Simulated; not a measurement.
# Ba3SiGaAl2, a composed functional: a self-consistent calculation at fixed positions

Program: an electronic-structure code (development build), plane waves with its own PAW datasets. The cell is a crystal's, with a point defect. It was generated, and needn't be a real material.

## Input

Lengths are in Å, energies in eV and positions fractional. Keys for the starting density, mixing and convergence are left out.

```yaml
crystal:
  lattice:
    - [-0.209135, 0.055837, 5.223496]
    - [4.26997, -0.015824, -0.173037]
    - [2.202722, 9.528426, -2.590736]
  atoms:
    - { symbol: Ba, position: [0.022836, 0.514232, 0.991964] }
    - { symbol: Si, position: [0.382273, 0.646497, 0.749296] }
    - { symbol: Ga, position: [0.627033, 0.365664, 0.27205] }
    - { symbol: Al, position: [0.433847, 0.092934, 0.854888] }
    - { symbol: Al, position: [0.5097, 0.998539, 0.115727] }
    - { symbol: Ba, position: [0.185182, 0.799477, 0.377466] }
    - { symbol: Ba, position: [0.824721, 0.183865, 0.638061] }
kpoints:
  mp_grid: { grid: [4, 4, 2], shift: [0.0, 0.0, 0.0] }
magnetization:
  spin_polarized: false
scf:
  occupations: { method: fermi_dirac }
  lower_state_search: "off"
hamiltonian:
  pseudopotentials: { kind: paw }
  xc: { exchange: pbe, correlation: lda }
basis:
  ecutwfc: 420
```

## Result

- Free energy: -23611.5048 eV per cell, -3373.0721 eV per atom (its zero depends on the PAW datasets)
- Energy extrapolated to zero smearing: -23611.4188 eV per cell
- Valence electrons: 53
- k-points at the start of the run: 20
- Spin: not polarised

Electrons near each atom are the smooth valence density's integral over a sphere (radii in Å: Ba 1.40, Si 1.40, Ga 1.40, Al 1.40). The spheres may overlap, only waves up to 11 Å⁻¹ are summed, and the values aren't ionic charges.

| Atom | Electrons |
|---|---|
| Ba 1 | 7.45 |
| Si 2 | 3.42 |
| Ga 3 | 12.07 |
| Al 4 | 2.35 |
| Al 5 | 2.14 |
| Ba 6 | 7.40 |
| Ba 7 | 7.42 |

Long-wave Fourier components of the smooth valence density, as its integral over the cell times exp(-iG·r), in electrons:

| h k l | d, Å | Re | Im |
|---|---|---|---|
| 0 0 1 | 9.562 | -1.35 | -7.41 |
| 1 0 0 | 5.054 | -1.42 | 4.55 |
| 1 0 -1 | 5.000 | -0.55 | -8.39 |
| 0 0 2 | 4.781 | -8.23 | 3.72 |
| 0 1 0 | 4.163 | -7.52 | -6.26 |
| 0 1 1 | 4.152 | -7.09 | 6.49 |
| 1 0 1 | 4.077 | 4.04 | 4.60 |
| 1 0 -2 | 3.992 | 5.71 | -5.74 |
| 0 1 -1 | 3.552 | -2.01 | -5.02 |
| 0 1 2 | 3.531 | -3.00 | 4.24 |
| 1 -1 -1 | 3.436 | 14.3 | 0.31 |
| 1 -1 0 | 3.253 | -11.5 | -8.03 |
| 1 -1 -2 | 3.214 | -11.6 | 8.17 |
| 0 0 3 | 3.188 | 12.7 | 6.69 |

This state isn't known to be the ground state.
